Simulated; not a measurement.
# I4Sn, r2SCAN: a self-consistent calculation at fixed positions

Program: an electronic-structure code (development build), plane waves with its own PAW datasets. The cell is a crystal's, with a point defect. It was generated, and needn't be a real material.

## Input

Lengths are in Å, energies in eV and positions fractional. Keys for the starting density, mixing and convergence are left out.

```yaml
crystal:
  lattice:
    - [6.071358, 0.033136, 0.036987]
    - [0.033136, 6.0799, 0.01065]
    - [0.036987, 0.01065, 6.174197]
  atoms:
    - { symbol: I, position: [0.988475, 0.006413, 0.99894] }
    - { symbol: I, position: [0.246844, 0.243076, 0.255198] }
    - { symbol: I, position: [0.746594, 0.749161, 0.253951] }
    - { symbol: I, position: [0.234297, 0.747505, 0.743735] }
    - { symbol: Sn, position: [0.754172, 0.250946, 0.751281] }
kpoints:
  mp_grid: { grid: [3, 3, 3], shift: [0.0, 0.5, 0.5] }
magnetization:
  spin_polarized: false
scf:
  occupations: { method: fermi_dirac }
  lower_state_search: "off"
hamiltonian:
  pseudopotentials: { kind: paw }
  xc: r2scan
basis:
  ecutwfc: 500
```

## Result

- Free energy: -36146.1048 eV per cell, -7229.2210 eV per atom (its zero depends on the PAW datasets)
- Energy extrapolated to zero smearing: -36146.0001 eV per cell
- Valence electrons: 82
- k-points at the start of the run: 14
- Spin: not polarised

Electrons near each atom are the smooth valence density's integral over a sphere (radii in Å: I 1.40, Sn 1.40). The spheres may overlap, only waves up to 11 Å⁻¹ are summed, and the values aren't ionic charges.

| Atom | Electrons |
|---|---|
| I 1 | 15.25 |
| I 2 | 15.10 |
| I 3 | 15.10 |
| I 4 | 15.09 |
| Sn 5 | 12.07 |

Long-wave Fourier components of the smooth valence density, as the integral over the cell of the density times exp(-iG·r), in electrons:

| h k l | d, Å | Re | Im |
|---|---|---|---|
| 0 0 1 | 6.174 | 13.2 | -2.87 |
| 0 1 0 | 6.080 | 14.7 | 2.38 |
| 1 0 0 | 6.071 | 16.2 | -1.85 |
| 1 0 1 | 4.355 | 15.2 | 3.32 |
| 0 1 1 | 4.339 | 10.1 | -1.67 |
| 0 1 -1 | 4.325 | 15.2 | -0.38 |
| 1 1 0 | 4.319 | 9.95 | 0.39 |
| 1 0 -1 | 4.303 | 10.0 | -0.05 |
| 1 -1 0 | 4.273 | 15.1 | 0.53 |
| 1 1 1 | 3.558 | 9.61 | 44.1 |
| 1 -1 1 | 3.523 | 11.6 | -41.7 |
| 1 1 -1 | 3.521 | 13.6 | -43.2 |
| 1 -1 -1 | 3.503 | 10.2 | 44.5 |
| 0 0 2 | 3.087 | -29.0 | 0.67 |

This state isn't known to be the ground state.
